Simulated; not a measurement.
# CeRbAu2, PBE: a self-consistent calculation at fixed positions

Program: an electronic-structure code (development build), plane waves with its own PAW datasets. The cell is a known structure type with other elements put in, at an estimated volume. It was generated, and needn't be a real material.

## Input

Lengths are in Å, energies in eV and positions fractional. Keys for the starting density, mixing and convergence are left out.

```yaml
crystal:
  lattice:
    - [4.353668, 0.0, 0.0]
    - [-2.176834, 3.77039, 0.0]
    - [-2.176834, 1.256797, 7.904071]
  atoms:
    - { symbol: Ce, position: [0.0, 0.0, 0.0] }
    - { symbol: Rb, position: [0.5, 0.5, 0.5] }
    - { symbol: Au, position: [0.26396, 0.73604, 0.79188] }
    - { symbol: Au, position: [0.73604, 0.26396, 0.20812] }
kpoints:
  mp_grid: { grid: [5, 5, 3], shift: [0.5, 0.5, 0.5] }
magnetization:
  spin_polarized: false
scf:
  occupations: { method: fermi_dirac, width: 0.0109 }
  lower_state_search: "off"
hamiltonian:
  pseudopotentials: { kind: paw }
  xc: pbe
basis:
  ecutwfc: 420
```

## Result

- Free energy: -36142.7819 eV per cell, -9035.6955 eV per atom (its zero depends on the PAW datasets)
- Energy extrapolated to zero smearing: -36142.7784 eV per cell
- Valence electrons: 59
- k-points at the start of the run: 24
- Spin: not polarised

Electrons near each atom are the smooth valence density's integral over a sphere (radii in Å: Ce 1.40, Rb 1.40, Au 1.40). The spheres may overlap, only waves up to 11 Å⁻¹ are summed, and the values aren't ionic charges.

| Atom | Electrons |
|---|---|
| Ce 1 | 9.30 |
| Rb 2 | 7.48 |
| Au 3 | 17.84 |
| Au 4 | 17.84 |

Long-wave Fourier components of the smooth valence density, as its integral over the cell times exp(-iG·r), in electrons:

| h k l | d, Å | Re | Im |
|---|---|---|---|
| 0 0 1 | 7.904 | 11.6 | 0.00 |
| 0 0 2 | 3.952 | -12.6 | 0.00 |
| 0 1 0 | 3.724 | -1.55 | 0.00 |
| 1 0 0 | 3.724 | -1.55 | 0.00 |
| 1 -1 -1 | 3.724 | -1.55 | 0.00 |
| 0 1 1 | 3.593 | -15.5 | 0.00 |
| 1 0 -1 | 3.593 | -15.5 | 0.00 |
| 1 -1 0 | 3.593 | -15.5 | 0.00 |
| 0 1 -1 | 3.181 | 32.6 | 0.00 |
| 1 -1 -2 | 3.181 | 32.6 | 0.00 |
| 1 0 1 | 3.181 | 32.6 | 0.00 |
| 0 1 2 | 2.951 | -9.47 | 0.00 |
| 1 0 -2 | 2.951 | -9.47 | 0.00 |
| 1 -1 1 | 2.951 | -9.47 | 0.00 |

This state isn't known to be the ground state.
